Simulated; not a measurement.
# Ag2Be4, PBE: a self-consistent calculation at fixed positions

Program: an electronic-structure code (development build), plane waves with its own PAW datasets. The cell matches entry 1509229 of the Crystallography Open Database, at 1.010 times its volume per atom.

## Input

Lengths are in Å, energies in eV and positions fractional. Keys for the starting density, mixing and convergence are left out.

```yaml
crystal:
  lattice:
    - [0.0, 3.160358, 3.160358]
    - [3.160358, 0.0, 3.160358]
    - [3.160358, 3.160358, 0.0]
  atoms:
    - { symbol: Ag, position: [0.0, 0.0, 0.0] }
    - { symbol: Ag, position: [0.25, 0.25, 0.25] }
    - { symbol: Be, position: [0.625, 0.625, 0.625] }
    - { symbol: Be, position: [0.125, 0.625, 0.625] }
    - { symbol: Be, position: [0.625, 0.625, 0.125] }
    - { symbol: Be, position: [0.625, 0.125, 0.625] }
kpoints:
  mp_grid: { grid: [5, 5, 5], shift: [0.0, 0.0, 0.0] }
magnetization:
  spin_polarized: false
scf:
  occupations: { method: fermi_dirac }
  lower_state_search: "off"
hamiltonian:
  pseudopotentials: { kind: paw }
  xc: pbe
basis:
  ecutwfc: 420
```

## Result

- Free energy: -15551.9654 eV per cell, -2591.9942 eV per atom (its zero depends on the PAW datasets)
- Energy extrapolated to zero smearing: -15551.9400 eV per cell
- Valence electrons: 46
- k-points at the start of the run: 10
- Spin: not polarised

Electrons near each atom are the smooth valence density's integral over a sphere (radii in Å: Ag 1.40, Be 1.31). The spheres may overlap, only waves up to 11 Å⁻¹ are summed, and the values aren't ionic charges.

| Atom | Electrons |
|---|---|
| Ag 1 | 18.38 |
| Ag 2 | 18.38 |
| Be 3 | 2.19 |
| Be 4 | 2.19 |
| Be 5 | 2.19 |
| Be 6 | 2.19 |

Long-wave Fourier components of the smooth valence density, as its integral over the cell times exp(-iG·r), in electrons:

| h k l | d, Å | Re | Im |
|---|---|---|---|
| 0 0 1 | 3.649 | 12.9 | -12.9 |
| 0 1 0 | 3.649 | 12.9 | -12.9 |
| 1 0 0 | 3.649 | 12.9 | -12.9 |
| 1 1 1 | 3.649 | 12.9 | 12.9 |
| 0 1 -1 | 2.235 | 19.2 | 0.00 |
| 1 0 -1 | 2.235 | 19.2 | 0.00 |
| 1 1 2 | 2.235 | 19.2 | 0.00 |
| 1 2 1 | 2.235 | 19.2 | 0.00 |
| 1 -1 0 | 2.235 | 19.2 | 0.00 |
| 2 1 1 | 2.235 | 19.2 | 0.00 |
| 1 1 -1 | 1.906 | 7.71 | -7.71 |
| 1 2 0 | 1.906 | 7.71 | 7.71 |
| 2 1 0 | 1.906 | 7.71 | 7.71 |
| 2 2 1 | 1.906 | 7.71 | -7.71 |

This state isn't known to be the ground state.
